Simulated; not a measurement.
# Ce2Eu2Si4, r2SCAN: a self-consistent calculation at fixed positions

Program: an electronic-structure code (development build), plane waves with its own PAW datasets. The cell is a known structure type with other elements put in, at an estimated volume. It was generated, and needn't be a real material.

## Input

Lengths are in Å, energies in eV and positions fractional. Keys for the starting density, mixing and convergence are left out.

```yaml
crystal:
  lattice:
    - [4.63978477, 0.0, 0.0]
    - [2.31989188, -9.04476584, 0.0]
    - [0.0, 0.0, -4.58568237]
  atoms:
    - { symbol: Ce, position: [0.107, 0.786, 0.75] }
    - { symbol: Ce, position: [0.893, 0.214, 0.25] }
    - { symbol: Eu, position: [0.316, 0.368, 0.75] }
    - { symbol: Eu, position: [0.684, 0.632, 0.25] }
    - { symbol: Si, position: [0.749, 0.502, 0.75] }
    - { symbol: Si, position: [0.251, 0.498, 0.25] }
    - { symbol: Si, position: [0.457, 0.086, 0.75] }
    - { symbol: Si, position: [0.543, 0.914, 0.25] }
kpoints:
  mp_grid: { grid: [4, 2, 4], shift: [0.5, 0.5, 0.5] }
magnetization:
  spin_polarized: false
scf:
  occupations: { method: fermi_dirac }
  lower_state_search: standard
hamiltonian:
  pseudopotentials: { kind: paw }
  xc: r2scan
basis:
  ecutwfc: 500
```

## Result

- Free energy: -33281.7522 eV per cell, -4160.2190 eV per atom (its zero depends on the PAW datasets)
- Energy extrapolated to zero smearing: -33281.4049 eV per cell
- Valence electrons: 74
- k-points at the start of the run: 16 (the crystal's symmetry wasn't imposed)
- Spin: not polarised

Electrons near each atom are the smooth valence density's integral over a sphere (radii in Å: Ce 1.40, Eu 1.40, Si 1.40). The spheres may overlap, only waves up to 11 Å⁻¹ are summed, and the values aren't ionic charges.

| Atom | Electrons |
|---|---|
| Ce 1 | 9.20 |
| Ce 2 | 9.20 |
| Eu 3 | 15.24 |
| Eu 4 | 15.24 |
| Si 5 | 3.60 |
| Si 6 | 3.60 |
| Si 7 | 3.18 |
| Si 8 | 3.18 |

Long-wave Fourier components of the smooth valence density, as its integral over the cell times exp(-iG·r), in electrons:

| h k l | d, Å | Re | Im |
|---|---|---|---|
| 0 1 0 | 9.045 | -17.6 | 0.00 |
| 0 0 1 | 4.586 | 0.02 | 0.00 |
| 0 2 0 | 4.522 | -8.80 | 0.00 |
| 1 0 0 | 4.494 | -3.19 | 0.00 |
| 1 1 0 | 4.494 | -3.19 | 0.00 |
| 0 1 1 | 4.090 | 6.75 | 0.00 |
| 0 1 -1 | 4.090 | -6.78 | 0.00 |
| 1 -1 0 | 3.677 | 14.0 | 0.00 |
| 1 2 0 | 3.677 | 14.0 | 0.00 |
| 0 2 1 | 3.220 | -22.3 | 0.00 |
| 0 2 -1 | 3.220 | 22.2 | 0.00 |
| 1 0 1 | 3.210 | 22.9 | 0.00 |
| 1 0 -1 | 3.210 | -22.9 | 0.00 |
| 1 1 1 | 3.210 | -22.9 | 0.00 |

This state isn't known to be the ground state.
